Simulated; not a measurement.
# Pb4O2FCl2, r2SCAN: a self-consistent calculation at fixed positions

Program: an electronic-structure code (development build), plane waves with its own PAW datasets. The cell is a crystal's, with a point defect. It was generated, and needn't be a real material.

## Input

Lengths are in Å, energies in eV and positions fractional. Keys for the starting density, mixing and convergence are left out.

```yaml
crystal:
  lattice:
    - [-5.656128, -0.040307, 0.102706]
    - [-0.040341, -5.531778, 0.089776]
    - [-0.092379, 2.667592, 6.06133]
  atoms:
    - { symbol: Pb, position: [0.771731, 0.889332, 0.285105] }
    - { symbol: Pb, position: [0.212283, 0.393405, 0.290879] }
    - { symbol: Pb, position: [0.783405, 0.597824, 0.703282] }
    - { symbol: Pb, position: [0.212519, 0.093392, 0.70808] }
    - { symbol: O, position: [0.991322, 0.260445, 0.501435] }
    - { symbol: O, position: [0.990784, 0.753116, 0.497991] }
    - { symbol: F, position: [0.500644, 0.253123, 0.492531] }
    - { symbol: Cl, position: [0.77775, 0.237593, 0.996984] }
    - { symbol: Cl, position: [0.217101, 0.753283, 0.000361] }
kpoints:
  mp_grid: { grid: [3, 4, 3], shift: [0.0, 0.5, 0.5] }
magnetization:
  spin_polarized: false
scf:
  occupations: { method: fermi_dirac }
  lower_state_search: "off"
hamiltonian:
  pseudopotentials: { kind: paw }
  xc: r2scan
basis:
  ecutwfc: 500
```

## Result

- Free energy: -51801.5105 eV per cell, -5755.7234 eV per atom (its zero depends on the PAW datasets)
- Energy extrapolated to zero smearing: -51801.4872 eV per cell
- Valence electrons: 89
- k-points at the start of the run: 18
- Spin: not polarised

Electrons near each atom are the smooth valence density's integral over a sphere (radii in Å: Pb 1.40, O 0.95, F 0.96, Cl 1.28). The spheres may overlap, only waves up to 11 Å⁻¹ are summed, and the values aren't ionic charges.

| Atom | Electrons |
|---|---|
| Pb 1 | 11.90 |
| Pb 2 | 11.97 |
| Pb 3 | 12.02 |
| Pb 4 | 11.90 |
| O 5 | 5.74 |
| O 6 | 5.74 |
| F 7 | 6.73 |
| Cl 8 | 6.22 |
| Cl 9 | 6.22 |

Long-wave Fourier components of the smooth valence density, as its integral over the cell times exp(-iG·r), in electrons:

| h k l | d, Å | Re | Im |
|---|---|---|---|
| 0 0 1 | 6.101 | -17.7 | -0.45 |
| 1 0 0 | 5.653 | 15.8 | 0.97 |
| 0 1 0 | 5.098 | 0.15 | -5.93 |
| 0 1 -1 | 4.977 | 1.46 | 6.01 |
| 1 0 1 | 4.223 | -4.28 | 0.33 |
| 1 0 -1 | 4.074 | -4.49 | -1.46 |
| 1 1 0 | 3.839 | -13.0 | 5.01 |
| 1 -1 1 | 3.740 | 13.5 | 6.24 |
| 1 -1 0 | 3.735 | 11.8 | -6.03 |
| 1 1 -1 | 3.731 | -12.7 | -6.90 |
| 0 1 1 | 3.327 | 1.07 | 5.96 |
| 0 1 -2 | 3.228 | -1.37 | -5.75 |
| 0 0 2 | 3.050 | -4.52 | -0.38 |
| 1 1 1 | 2.916 | 33.2 | -2.60 |

This state isn't known to be the ground state.
